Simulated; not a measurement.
# Hg2PdCl4, a composed functional: a self-consistent calculation at fixed positions

Program: an electronic-structure code (development build), plane waves with its own PAW datasets. The cell is a known structure type with other elements put in, then strained and with its atoms displaced. It was generated, and needn't be a real material.

## Input

Lengths are in Å, energies in eV and positions fractional. Keys for the starting density, mixing and convergence are left out.

```yaml
crystal:
  lattice:
    - [6.859558, 0.037752, -0.080888]
    - [0.037752, 6.739898, -0.147309]
    - [-0.051039, -0.092948, 4.401956]
  atoms:
    - { symbol: Hg, position: [0.995364, 0.504251, 0.495098] }
    - { symbol: Hg, position: [0.505423, 0.002246, 0.506935] }
    - { symbol: Pd, position: [0.986037, 0.017131, 0.025664] }
    - { symbol: Cl, position: [0.211328, 0.215762, 0.999152] }
    - { symbol: Cl, position: [0.779481, 0.230244, 0.011986] }
    - { symbol: Cl, position: [0.783445, 0.757366, 0.024132] }
    - { symbol: Cl, position: [0.227407, 0.777506, 0.026286] }
kpoints:
  mp_grid: { grid: [2, 2, 3], shift: [0, 0, 0] }
magnetization:
  spin_polarized: false
scf:
  occupations: { method: fermi_dirac, width: 0.063 }
hamiltonian:
  pseudopotentials: { kind: paw }
  xc:
    exchange: pbe
    correlation: pbe
    exx: { coeff: 0.23, omega: 0.236 }
basis:
  ecutwfc: 420
```

## Result

The hybrid ran on the mesh above. Its free energy and density were then corrected to a 3×3×4 mesh, by adding the change that a PBE run showed between the two meshes.

- Free energy: -38929.0263 eV per cell, -5561.2895 eV per atom (its zero depends on the PAW datasets)
- Valence electrons: 86
- k-points at the start of the run: 8
- Spin: not polarised

Electrons near each atom are the smooth valence density's integral over a sphere (radii in Å: Hg 1.40, Pd 1.40, Cl 1.28). The spheres may overlap, only waves up to 11 Å⁻¹ are summed, and the values aren't ionic charges.

| Atom | Electrons |
|---|---|
| Hg 1 | 18.29 |
| Hg 2 | 18.34 |
| Pd 3 | 18.09 |
| Cl 4 | 6.40 |
| Cl 5 | 6.48 |
| Cl 6 | 6.24 |
| Cl 7 | 6.22 |

Long-wave Fourier components of the smooth valence density, as its integral over the cell times exp(-iG·r), in electrons:

| h k l | d, Å | Re | Im |
|---|---|---|---|
| 1 0 0 | 6.858 | 21.0 | 2.54 |
| 0 1 0 | 6.735 | 19.6 | -1.39 |
| 1 1 0 | 4.830 | -17.1 | -1.07 |
| 1 -1 0 | 4.780 | -17.6 | 1.58 |
| 0 0 1 | 4.398 | 2.94 | -4.07 |
| 0 1 -1 | 3.757 | 14.7 | -0.35 |
| 1 0 -1 | 3.741 | 16.1 | 3.71 |
| 1 0 1 | 3.664 | 16.8 | -3.27 |
| 0 1 1 | 3.612 | 16.0 | -2.76 |
| 2 0 0 | 3.429 | 24.9 | 2.16 |
| 0 2 0 | 3.368 | 24.1 | -4.77 |
| 1 1 -1 | 3.331 | 39.7 | 0.56 |
| 1 -1 1 | 3.260 | 38.9 | 0.56 |
| 1 -1 -1 | 3.214 | 38.2 | 4.08 |

This state isn't known to be the ground state.
